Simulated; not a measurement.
# Br8Mg4, r2SCAN: a self-consistent calculation at fixed positions

Program: an electronic-structure code (development build), plane waves with its own PAW datasets. The cell is a known structure type with other elements put in, then strained and with its atoms displaced. It was generated, and needn't be a real material.

## Input

Lengths are in Å, energies in eV and positions fractional. Keys for the starting density, mixing and convergence are left out.

```yaml
crystal:
  lattice:
    - [7.57851, 0.11075, -0.059346]
    - [0.066321, 4.546981, 0.028962]
    - [-0.071128, 0.057966, 9.278064]
  atoms:
    - { symbol: Br, position: [0.037618, 0.246603, 0.839555] }
    - { symbol: Br, position: [0.467844, 0.754395, 0.347375] }
    - { symbol: Br, position: [0.521432, 0.227143, 0.667362] }
    - { symbol: Br, position: [0.971514, 0.757076, 0.166041] }
    - { symbol: Mg, position: [0.240743, 0.236636, 0.116693] }
    - { symbol: Mg, position: [0.244249, 0.723316, 0.617276] }
    - { symbol: Mg, position: [0.741937, 0.263005, 0.36777] }
    - { symbol: Mg, position: [0.757288, 0.749325, 0.885979] }
    - { symbol: Br, position: [0.144866, 0.248227, 0.431276] }
    - { symbol: Br, position: [0.352121, 0.754451, 0.928146] }
    - { symbol: Br, position: [0.649521, 0.256782, 0.063122] }
    - { symbol: Br, position: [0.863388, 0.761487, 0.572202] }
kpoints:
  mp_grid: { grid: [3, 4, 2], shift: [0.0, 0.5, 0.0] }
magnetization:
  spin_polarized: false
scf:
  occupations: { method: cold, width: 0.0112 }
  lower_state_search: "off"
hamiltonian:
  pseudopotentials: { kind: paw }
  xc: r2scan
basis:
  ecutwfc: 500
```

## Result

- Free energy: -30063.3234 eV per cell, -2505.2769 eV per atom (its zero depends on the PAW datasets)
- Energy extrapolated to zero smearing: -30063.3234 eV per cell
- Valence electrons: 96
- k-points at the start of the run: 12
- Spin: not polarised

Electrons near each atom are the smooth valence density's integral over a sphere (radii in Å: Br 1.40, Mg 1.40). The spheres may overlap, only waves up to 11 Å⁻¹ are summed, and the values aren't ionic charges.

| Atom | Electrons |
|---|---|
| Br 1 | 6.10 |
| Br 2 | 6.09 |
| Br 3 | 6.09 |
| Br 4 | 6.09 |
| Mg 5 | 8.42 |
| Mg 6 | 8.45 |
| Mg 7 | 8.40 |
| Mg 8 | 8.42 |
| Br 9 | 6.12 |
| Br 10 | 6.12 |
| Br 11 | 6.12 |
| Br 12 | 6.11 |

Long-wave Fourier components of the smooth valence density, as its integral over the cell times exp(-iG·r), in electrons:

| h k l | d, Å | Re | Im |
|---|---|---|---|
| 0 0 1 | 9.277 | 0.63 | -0.04 |
| 1 0 0 | 7.575 | 1.20 | -0.94 |
| 1 0 -1 | 5.913 | -1.24 | 1.15 |
| 1 0 1 | 5.823 | 1.02 | 1.01 |
| 0 0 2 | 4.638 | 6.14 | 0.70 |
| 0 1 0 | 4.545 | 0.09 | -0.02 |
| 0 1 1 | 4.103 | -12.2 | -1.15 |
| 0 1 -1 | 4.061 | 14.6 | -0.62 |
| 1 0 -2 | 3.984 | 17.2 | 0.31 |
| 1 1 0 | 3.949 | -0.32 | 0.75 |
| 1 0 2 | 3.928 | -17.3 | -2.42 |
| 1 -1 0 | 3.848 | 0.00 | -0.73 |
| 2 0 0 | 3.788 | -18.9 | -1.32 |
| 1 1 1 | 3.637 | -14.1 | -3.07 |

This state isn't known to be the ground state.
